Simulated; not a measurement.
# PtCoF6, PBE +U with spin-orbit coupling: a self-consistent calculation at fixed positions

Program: an electronic-structure code (development build), plane waves with its own PAW datasets. The cell matches entry 1536613 of the Crystallography Open Database, at 1.012 times its volume per atom.

## Input

Lengths are in Å, energies in eV and positions fractional. Keys for the starting density, mixing and convergence are left out.

```yaml
crystal:
  lattice:
    - [2.50976784, 1.44901948, 4.62131584]
    - [-2.50976784, 1.44901948, 4.62131584]
    - [0.0, -2.89802892, 4.62131584]
  atoms:
    - { symbol: Pt, position: [0.0, 0.0, 0.0] }
    - { symbol: Co, position: [0.5, 0.5, 0.5], spin: 3, spin_axis: [0.11101, 0.24953, 0.96198] }
    - { symbol: F, position: [0.236, 0.64, 0.875] }
    - { symbol: F, position: [0.875, 0.236, 0.64] }
    - { symbol: F, position: [0.64, 0.875, 0.236] }
    - { symbol: F, position: [0.764, 0.36, 0.125] }
    - { symbol: F, position: [0.125, 0.764, 0.36] }
    - { symbol: F, position: [0.36, 0.125, 0.764] }
kpoints:
  mp_grid: { grid: [4, 4, 4], shift: [0.5, 0.5, 0.5] }
magnetization:
  noncollinear: true
  spin_orbit: true
scf:
  occupations: { method: fermi_dirac }
hamiltonian:
  pseudopotentials: { kind: paw_fr }
  xc: pbe
  hubbard:
    projectors: all-electron-ortho-atomic
    sites: [{ species: Co, l: d, u_eff: 5.37 }]
basis:
  ecutwfc: 420
```

## Result

- Free energy: -22528.6010 eV per cell, -2816.0751 eV per atom (its zero depends on the PAW datasets)
- Energy extrapolated to zero smearing: -22528.6010 eV per cell
- Valence electrons: 77
- k-points at the start of the run: 32
- Spin: spinor wavefunctions
- Total spin moment of the cell: about (0.3, 0.8, 2.9) μB

Electrons near each atom are the smooth valence density's integral over a sphere (radii in Å: Pt 1.40, Co 1.39, F 0.96). The spheres may overlap, only waves up to 11 Å⁻¹ are summed, and the values aren't ionic charges. The spin moments are the program's own, under a smooth weight round each atom that overlaps its neighbours', so an atom can show some of a neighbour's spin and they needn't add up to the total.

| Atom | Electrons | Spin moment (x, y, z), μB |
|---|---|---|
| Pt 1 | 17.96 | 0.01, 0.01, 0.04 |
| Co 2 | 16.57 | 0.31, 0.67, 2.55 |
| F 3 | 6.78 | 0.01, 0.03, 0.12 |
| F 4 | 6.78 | 0.01, 0.03, 0.12 |
| F 5 | 6.78 | 0.02, 0.03, 0.12 |
| F 6 | 6.78 | 0.01, 0.03, 0.12 |
| F 7 | 6.78 | 0.01, 0.03, 0.12 |
| F 8 | 6.78 | 0.02, 0.03, 0.12 |

Eigenvalues of the Hubbard occupation matrices (spin and orbital together):

- Co 2 3d: 0.04 0.08 0.08 0.99 0.99 0.99 0.99 1.00 1.00 1.00

Long-wave Fourier components of the smooth valence density, as its integral over the cell times exp(-iG·r), in electrons:

| h k l | d, Å | Re | Im |
|---|---|---|---|
| 1 1 1 | 4.621 | -0.28 | 0.00 |
| 0 0 1 | 4.148 | 1.15 | 0.00 |
| 0 1 0 | 4.148 | 1.15 | 0.00 |
| 1 0 0 | 4.148 | 1.15 | 0.00 |
| 1 1 0 | 3.683 | 31.4 | 0.00 |
| 0 1 1 | 3.683 | 31.4 | 0.00 |
| 1 0 1 | 3.683 | 31.4 | 0.00 |
| 1 2 1 | 2.710 | 16.4 | 0.00 |
| 2 1 1 | 2.710 | 16.4 | 0.00 |
| 1 1 2 | 2.710 | 16.4 | 0.00 |
| 0 1 -1 | 2.510 | 6.70 | 0.00 |
| 1 0 -1 | 2.510 | 6.70 | 0.00 |
| 1 -1 0 | 2.510 | 6.70 | 0.00 |
| 2 2 1 | 2.338 | -4.08 | 0.00 |

This state isn't known to be the ground state.
